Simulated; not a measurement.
# Ag2O2Ni, a composed functional: a self-consistent calculation at fixed positions

Program: an electronic-structure code (development build), plane waves with its own PAW datasets. The cell is strained, with displaced atoms. It was generated, and needn't be a real material.

## Input

Lengths are in Å, energies in eV and positions fractional. Keys for the starting density, mixing and convergence are left out.

```yaml
crystal:
  lattice:
    - [2.939425, -0.020503, -0.073686]
    - [-1.487468, 2.612007, 0.029179]
    - [-1.67864, 0.853123, 7.757278]
  atoms:
    - { symbol: Ag, position: [0.171303, 0.794531, 0.630632] }
    - { symbol: Ag, position: [0.761477, 0.206718, 0.357755] }
    - { symbol: O, position: [0.41936, 0.650905, 0.128471] }
    - { symbol: O, position: [0.647228, 0.418096, 0.869739] }
    - { symbol: Ni, position: [0.003189, 0.024237, 0.003339], spin: 2.0 }
kpoints:
  mp_grid: { grid: [7, 7, 3], shift: [0, 0, 0] }
magnetization:
  spin_polarized: true
scf:
  occupations: { method: fermi_dirac }
hamiltonian:
  pseudopotentials: { kind: paw }
  xc:
    exchange: pbe
    correlation: pbe
    exx: { coeff: 0.363, omega: 0.143 }
basis:
  ecutwfc: 420
```

## Result

- Free energy: -22159.4704 eV per cell, -4431.8941 eV per atom (its zero depends on the PAW datasets)
- Energy extrapolated to zero smearing: -22159.4619 eV per cell
- Valence electrons: 68
- k-points at the start of the run: 74
- Spin: collinear
- Total spin moment of the cell: about 1.2 μB

Electrons near each atom are the smooth valence density's integral over a sphere (radii in Å: Ag 1.40, O 0.95, Ni 1.38). The spheres may overlap, only waves up to 11 Å⁻¹ are summed, and the values aren't ionic charges. The spin moments are the program's own, from other spheres that don't overlap.

| Atom | Electrons | Spin moment, μB |
|---|---|---|
| Ag 1 | 18.07 | -0.01 |
| Ag 2 | 18.12 | -0.01 |
| O 3 | 5.71 | -0.08 |
| O 4 | 5.66 | -0.18 |
| Ni 5 | 18.15 | 1.37 |

Long-wave Fourier components of the smooth valence density, as the integral over the cell of the density times exp(-iG·r), in electrons:

| h k l | d, Å | Re | Im |
|---|---|---|---|
| 0 0 1 | 7.715 | 1.81 | -1.16 |
| 0 0 2 | 3.858 | 10.2 | -0.92 |
| 0 1 0 | 2.587 | 12.6 | -0.60 |
| 0 0 3 | 2.572 | 24.8 | 1.15 |
| 1 -1 -1 | 2.569 | 10.6 | 2.51 |
| 0 1 1 | 2.535 | -8.04 | -2.73 |
| 1 0 0 | 2.514 | 12.5 | 2.26 |
| 1 0 -1 | 2.508 | -7.64 | -3.40 |
| 1 -1 0 | 2.490 | -4.92 | -2.29 |
| 1 -1 -2 | 2.388 | 17.5 | 3.99 |
| 0 1 -1 | 2.379 | 15.8 | -0.37 |
| 1 0 1 | 2.287 | 15.0 | 3.60 |
| 1 0 -2 | 2.274 | 34.1 | 1.65 |
| 0 1 2 | 2.261 | 34.1 | -2.00 |

This state isn't known to be the ground state.
